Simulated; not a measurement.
# O6CoReSr2, a composed functional: a self-consistent calculation at fixed positions

Program: an electronic-structure code (development build), plane waves with its own PAW datasets. The cell is strained, with displaced atoms. It was generated, and needn't be a real material.

## Input

Lengths are in Å, energies in eV and positions fractional. Keys for the starting density, mixing and convergence are left out.

```yaml
crystal:
  lattice:
    - [-0.034296, 5.317478, -0.090223]
    - [5.592337, -0.034296, 0.000732]
    - [2.778498, 2.706071, -4.002032]
  atoms:
    - { symbol: O, position: [0.199349, 0.291131, 0.018143] }
    - { symbol: O, position: [0.287512, 0.794851, 0.9921] }
    - { symbol: O, position: [0.77452, 0.713674, 0.987775] }
    - { symbol: O, position: [0.691238, 0.221426, 0.014406] }
    - { symbol: Co, position: [0.997046, 0.996061, 0.008818] }
    - { symbol: Re, position: [0.536322, 0.499895, 0.971253] }
    - { symbol: Sr, position: [0.730086, 0.248663, 0.520007] }
    - { symbol: Sr, position: [0.251414, 0.753755, 0.495782] }
    - { symbol: O, position: [0.260323, 0.266167, 0.452798] }
    - { symbol: O, position: [0.763159, 0.748608, 0.49391] }
kpoints:
  mp_grid: { grid: [4, 4, 5], shift: [0.0, 0.0, 0.5] }
magnetization:
  spin_polarized: false
scf:
  occupations: { method: cold, width: 0.0538 }
  lower_state_search: "off"
hamiltonian:
  pseudopotentials: { kind: paw }
  xc: { exchange: rpw86, correlation: pbe }
basis:
  ecutwfc: 420
```

## Result

- Free energy: -26701.7237 eV per cell, -2670.1724 eV per atom (its zero depends on the PAW datasets)
- Energy extrapolated to zero smearing: -26701.7246 eV per cell
- Valence electrons: 88
- k-points at the start of the run: 42
- Spin: not polarised

Electrons near each atom are the smooth valence density's integral over a sphere (radii in Å: O 0.95, Co 1.39, Re 1.40, Sr 1.40). The spheres may overlap, only waves up to 11 Å⁻¹ are summed, and the values aren't ionic charges.

| Atom | Electrons |
|---|---|
| O 1 | 5.75 |
| O 2 | 5.72 |
| O 3 | 5.84 |
| O 4 | 5.90 |
| Co 5 | 17.13 |
| Re 6 | 15.19 |
| Sr 7 | 8.11 |
| Sr 8 | 8.11 |
| O 9 | 5.76 |
| O 10 | 5.79 |

Long-wave Fourier components of the smooth valence density, as its integral over the cell times exp(-iG·r), in electrons:

| h k l | d, Å | Re | Im |
|---|---|---|---|
| 0 1 1 | 4.566 | 1.96 | -2.45 |
| 0 1 0 | 4.566 | 3.10 | 0.30 |
| 1 0 1 | 4.481 | 1.10 | -0.28 |
| 1 0 0 | 4.345 | 2.56 | 2.41 |
| 0 0 1 | 3.956 | 22.2 | -0.45 |
| 1 -1 0 | 3.877 | 20.7 | -3.72 |
| 1 1 1 | 3.829 | 20.9 | -0.72 |
| 1 -1 1 | 2.803 | 19.0 | -2.37 |
| 0 2 1 | 2.796 | 21.5 | 2.73 |
| 1 1 2 | 2.785 | 19.1 | -2.50 |
| 1 -1 -1 | 2.736 | 17.0 | -0.06 |
| 1 1 0 | 2.719 | 17.4 | -0.18 |
| 2 0 1 | 2.658 | 19.9 | -3.36 |
| 1 0 2 | 2.394 | 6.53 | -1.35 |

This state isn't known to be the ground state.
